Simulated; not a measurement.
# MgSe, a composed functional: a self-consistent calculation at fixed positions

Program: an electronic-structure code (development build), plane waves with its own PAW datasets. The cell is a known structure type with other elements put in, at an estimated volume. It was generated, and needn't be a real material.

## Input

Lengths are in Å, energies in eV and positions fractional. Keys for the starting density, mixing and convergence are left out.

```yaml
crystal:
  lattice:
    - [0.0, 2.740673, 2.740673]
    - [2.740673, 0.0, 2.740673]
    - [2.740673, 2.740673, 0.0]
  atoms:
    - { symbol: Mg, position: [0.0, 0.0, 0.0] }
    - { symbol: Se, position: [0.5, 0.5, 0.5] }
kpoints:
  mp_grid: { grid: [6, 6, 6], shift: [0.0, 0.0, 0.0] }
magnetization:
  spin_polarized: false
scf:
  occupations: { method: fermi_dirac, width: 0.0449 }
  lower_state_search: "off"
hamiltonian:
  pseudopotentials: { kind: paw }
  xc: { exchange: r2scan, correlation: pbe }
basis:
  ecutwfc: 500
```

## Result

- Free energy: -7407.1835 eV per cell, -3703.5918 eV per atom (its zero depends on the PAW datasets)
- Energy extrapolated to zero smearing: -7407.1835 eV per cell
- Valence electrons: 26
- k-points at the start of the run: 16
- Spin: not polarised

Electrons near each atom are the smooth valence density's integral over a sphere (radii in Å: Mg 1.40, Se 1.40). The spheres may overlap, only waves up to 11 Å⁻¹ are summed, and the values aren't ionic charges.

| Atom | Electrons |
|---|---|
| Mg 1 | 8.81 |
| Se 2 | 15.26 |

Long-wave Fourier components of the smooth valence density, as its integral over the cell times exp(-iG·r), in electrons:

| h k l | d, Å | Re | Im |
|---|---|---|---|
| 0 0 1 | 3.165 | -4.17 | 0.00 |
| 0 1 0 | 3.165 | -4.17 | 0.00 |
| 1 0 0 | 3.165 | -4.17 | 0.00 |
| 1 1 1 | 3.165 | -4.17 | 0.00 |
| 0 1 1 | 2.741 | 17.0 | 0.00 |
| 1 0 1 | 2.741 | 17.0 | 0.00 |
| 1 1 0 | 2.741 | 17.0 | 0.00 |
| 0 1 -1 | 1.938 | 13.1 | 0.00 |
| 1 0 -1 | 1.938 | 13.1 | 0.00 |
| 1 1 2 | 1.938 | 13.1 | 0.00 |
| 1 2 1 | 1.938 | 13.1 | 0.00 |
| 1 -1 0 | 1.938 | 13.1 | 0.00 |
| 2 1 1 | 1.938 | 13.1 | 0.00 |
| 0 1 2 | 1.653 | -1.20 | 0.00 |

This state isn't known to be the ground state.
